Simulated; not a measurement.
# P4Mg4In4, PBE: a self-consistent calculation at fixed positions

Program: an electronic-structure code (development build), plane waves with its own PAW datasets. The cell is a known structure type with other elements put in, then strained and with its atoms displaced. It was generated, and needn't be a real material.

## Input

Lengths are in Å, energies in eV and positions fractional. Keys for the starting density, mixing and convergence are left out.

```yaml
crystal:
  lattice:
    - [7.506424, -0.033279, 0.011052]
    - [-0.017256, 3.885761, -0.039573]
    - [0.013381, -0.0924, 8.97516]
  atoms:
    - { symbol: P, position: [0.264822, 0.203046, 0.662932] }
    - { symbol: P, position: [0.224643, 0.746427, 0.15287] }
    - { symbol: P, position: [0.753332, 0.199306, 0.862762] }
    - { symbol: P, position: [0.736075, 0.758472, 0.335969] }
    - { symbol: Mg, position: [0.133147, 0.225464, 0.943127] }
    - { symbol: Mg, position: [0.362705, 0.745588, 0.444906] }
    - { symbol: Mg, position: [0.615923, 0.236406, 0.558365] }
    - { symbol: Mg, position: [0.837885, 0.708697, 0.056348] }
    - { symbol: In, position: [0.038357, 0.253333, 0.313446] }
    - { symbol: In, position: [0.457723, 0.720498, 0.848589] }
    - { symbol: In, position: [0.534628, 0.291127, 0.157658] }
    - { symbol: In, position: [0.979294, 0.783105, 0.666974] }
kpoints:
  mp_grid: { grid: [3, 5, 2], shift: [0.0, 0.0, 0.5] }
magnetization:
  spin_polarized: false
scf:
  occupations: { method: fermi_dirac }
  lower_state_search: "off"
hamiltonian:
  pseudopotentials: { kind: paw }
  xc: pbe
basis:
  ecutwfc: 420
```

## Result

- Free energy: -33109.9428 eV per cell, -2759.1619 eV per atom (its zero depends on the PAW datasets)
- Energy extrapolated to zero smearing: -33109.8476 eV per cell
- Valence electrons: 112
- k-points at the start of the run: 15
- Spin: not polarised

Electrons near each atom are the smooth valence density's integral over a sphere (radii in Å: P 1.39, Mg 1.40, In 1.40). The spheres may overlap, only waves up to 11 Å⁻¹ are summed, and the values aren't ionic charges.

| Atom | Electrons |
|---|---|
| P 1 | 4.39 |
| P 2 | 4.36 |
| P 3 | 4.34 |
| P 4 | 4.31 |
| Mg 5 | 8.88 |
| Mg 6 | 8.85 |
| Mg 7 | 8.81 |
| Mg 8 | 8.96 |
| In 9 | 11.38 |
| In 10 | 11.38 |
| In 11 | 11.39 |
| In 12 | 11.36 |

Long-wave Fourier components of the smooth valence density, as its integral over the cell times exp(-iG·r), in electrons:

| h k l | d, Å | Re | Im |
|---|---|---|---|
| 0 0 1 | 8.974 | 3.78 | -1.01 |
| 1 0 0 | 7.506 | -1.61 | -1.61 |
| 1 0 1 | 5.766 | 2.30 | 1.58 |
| 1 0 -1 | 5.750 | -1.15 | 2.47 |
| 0 0 2 | 4.487 | 1.29 | -1.23 |
| 0 1 0 | 3.885 | -0.94 | 0.06 |
| 1 0 2 | 3.856 | 6.45 | 0.82 |
| 1 0 -2 | 3.846 | -17.3 | 1.88 |
| 2 0 0 | 3.753 | 17.3 | -2.55 |
| 0 1 -1 | 3.592 | 6.83 | -5.65 |
| 0 1 1 | 3.539 | -14.9 | 3.87 |
| 2 0 1 | 3.466 | -6.02 | 1.21 |
| 1 -1 0 | 3.463 | 4.73 | -1.32 |
| 2 0 -1 | 3.459 | 0.77 | -1.48 |

This state isn't known to be the ground state.
